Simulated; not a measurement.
# H2Mg2, r2SCAN: a self-consistent calculation at fixed positions

Program: an electronic-structure code (development build), plane waves with its own PAW datasets. The cell is a known structure type with other elements put in, then strained and with its atoms displaced. It was generated, and needn't be a real material.

## Input

Lengths are in Å, energies in eV and positions fractional. Keys for the starting density, mixing and convergence are left out.

```yaml
crystal:
  lattice:
    - [4.027334, -0.008362, -0.056366]
    - [-0.010113, 4.970711, 0.158014]
    - [-0.034867, 0.137302, 4.492234]
  atoms:
    - { symbol: H, position: [0.016632, 0.142685, 0.278036] }
    - { symbol: H, position: [0.024591, 0.824324, 0.764377] }
    - { symbol: Mg, position: [0.418395, 0.608729, 0.278055] }
    - { symbol: Mg, position: [0.54272, 0.28011, 0.75378] }
kpoints:
  mp_grid: { grid: [5, 4, 4], shift: [0.5, 0.5, 0.5] }
magnetization:
  spin_polarized: false
scf:
  occupations: { method: fermi_dirac }
  lower_state_search: "off"
hamiltonian:
  pseudopotentials: { kind: paw }
  xc: r2scan
basis:
  ecutwfc: 500
```

## Result

- Free energy: -3880.5570 eV per cell, -970.1392 eV per atom (its zero depends on the PAW datasets)
- Energy extrapolated to zero smearing: -3880.5294 eV per cell
- Valence electrons: 22
- k-points at the start of the run: 40
- Spin: not polarised

Electrons near each atom are the smooth valence density's integral over a sphere (radii in Å: H 0.66, Mg 1.40). The spheres may overlap, only waves up to 11 Å⁻¹ are summed, and the values aren't ionic charges.

| Atom | Electrons |
|---|---|
| H 1 | 0.51 |
| H 2 | 0.51 |
| Mg 3 | 8.64 |
| Mg 4 | 8.64 |

Long-wave Fourier components of the smooth valence density, as its integral over the cell times exp(-iG·r), in electrons:

| h k l | d, Å | Re | Im |
|---|---|---|---|
| 0 1 0 | 4.963 | -7.21 | -2.88 |
| 0 0 1 | 4.485 | -1.36 | 0.16 |
| 1 0 0 | 4.027 | -12.7 | -2.01 |
| 0 1 1 | 3.436 | 11.3 | 3.30 |
| 0 1 -1 | 3.229 | -9.15 | -4.74 |
| 1 -1 0 | 3.132 | 3.05 | -0.73 |
| 1 1 0 | 3.122 | 11.2 | 5.21 |
| 1 0 -1 | 3.029 | 6.12 | 1.40 |
| 1 0 1 | 2.965 | -4.21 | -0.11 |
| 1 -1 -1 | 2.638 | -14.2 | 1.79 |
| 1 1 1 | 2.590 | -9.10 | -2.96 |
| 1 1 -1 | 2.536 | 6.76 | 3.84 |
| 1 -1 1 | 2.503 | 12.8 | -4.38 |
| 0 2 0 | 2.482 | -5.06 | -3.94 |

This state isn't known to be the ground state.
